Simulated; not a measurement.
# Ir6Sb4Mg, revPBE: a self-consistent calculation at fixed positions

Program: an electronic-structure code (development build), plane waves with its own PAW datasets. The cell is a known structure type with other elements put in, at an estimated volume. It was generated, and needn't be a real material.

## Input

Lengths are in Å, energies in eV and positions fractional. Keys for the starting density, mixing and convergence are left out.

```yaml
crystal:
  lattice:
    - [3.790947, 6.566109, 0.0]
    - [-3.790947, 6.566109, 0.0]
    - [0.0, 0.0, 3.795801]
  atoms:
    - { symbol: Ir, position: [0.1925, 0.615, 0.5] }
    - { symbol: Ir, position: [0.615, 0.1925, 0.5] }
    - { symbol: Ir, position: [0.1925, 0.1925, 0.5] }
    - { symbol: Ir, position: [0.5344, 0.9312, 0.0] }
    - { symbol: Ir, position: [0.9312, 0.5344, 0.0] }
    - { symbol: Ir, position: [0.5344, 0.5344, 0.0] }
    - { symbol: Sb, position: [0.3333, 0.3334, 0.0] }
    - { symbol: Mg, position: [0.0, 0.0, 0.0] }
    - { symbol: Sb, position: [0.814, 0.372, 0.5] }
    - { symbol: Sb, position: [0.372, 0.814, 0.5] }
    - { symbol: Sb, position: [0.814, 0.814, 0.5] }
kpoints:
  mp_grid: { grid: [3, 3, 5], shift: [0.0, 0.0, 0.5] }
magnetization:
  spin_polarized: false
scf:
  occupations: { method: fermi_dirac, width: 0.105 }
  lower_state_search: "off"
hamiltonian:
  pseudopotentials: { kind: paw }
  xc: revpbe
basis:
  ecutwfc: 420
```

## Result

- Free energy: -99556.6217 eV per cell, -9050.6020 eV per atom (its zero depends on the PAW datasets)
- Energy extrapolated to zero smearing: -99556.5194 eV per cell
- Valence electrons: 172
- k-points at the start of the run: 12
- Spin: not polarised

Electrons near each atom are the smooth valence density's integral over a sphere (radii in Å: Ir 1.40, Sb 1.40, Mg 1.40). The spheres may overlap, only waves up to 11 Å⁻¹ are summed, and the values aren't ionic charges.

| Atom | Electrons |
|---|---|
| Ir 1 | 16.21 |
| Ir 2 | 16.21 |
| Ir 3 | 16.21 |
| Ir 4 | 16.16 |
| Ir 5 | 16.16 |
| Ir 6 | 16.16 |
| Sb 7 | 13.65 |
| Mg 8 | 8.80 |
| Sb 9 | 13.62 |
| Sb 10 | 13.62 |
| Sb 11 | 13.62 |

Long-wave Fourier components of the smooth valence density, as its integral over the cell times exp(-iG·r), in electrons:

| h k l | d, Å | Re | Im |
|---|---|---|---|
| 0 1 0 | 6.566 | -12.8 | -2.11 |
| 1 1 0 | 6.566 | -12.8 | 2.11 |
| 1 0 0 | 6.566 | -12.8 | -2.11 |
| 0 0 1 | 3.796 | -13.2 | 0.00 |
| 1 2 0 | 3.791 | -7.39 | -0.01 |
| 1 -1 0 | 3.791 | -7.39 | 0.01 |
| 2 1 0 | 3.791 | -7.39 | 0.00 |
| 0 1 1 | 3.286 | -9.26 | 3.44 |
| 0 1 -1 | 3.286 | -9.26 | 3.44 |
| 1 0 1 | 3.286 | -9.26 | 3.43 |
| 1 0 -1 | 3.286 | -9.26 | 3.43 |
| 1 1 1 | 3.286 | -9.26 | -3.43 |
| 1 1 -1 | 3.286 | -9.26 | -3.43 |
| 0 2 0 | 3.283 | 0.79 | 5.30 |

This state isn't known to be the ground state.
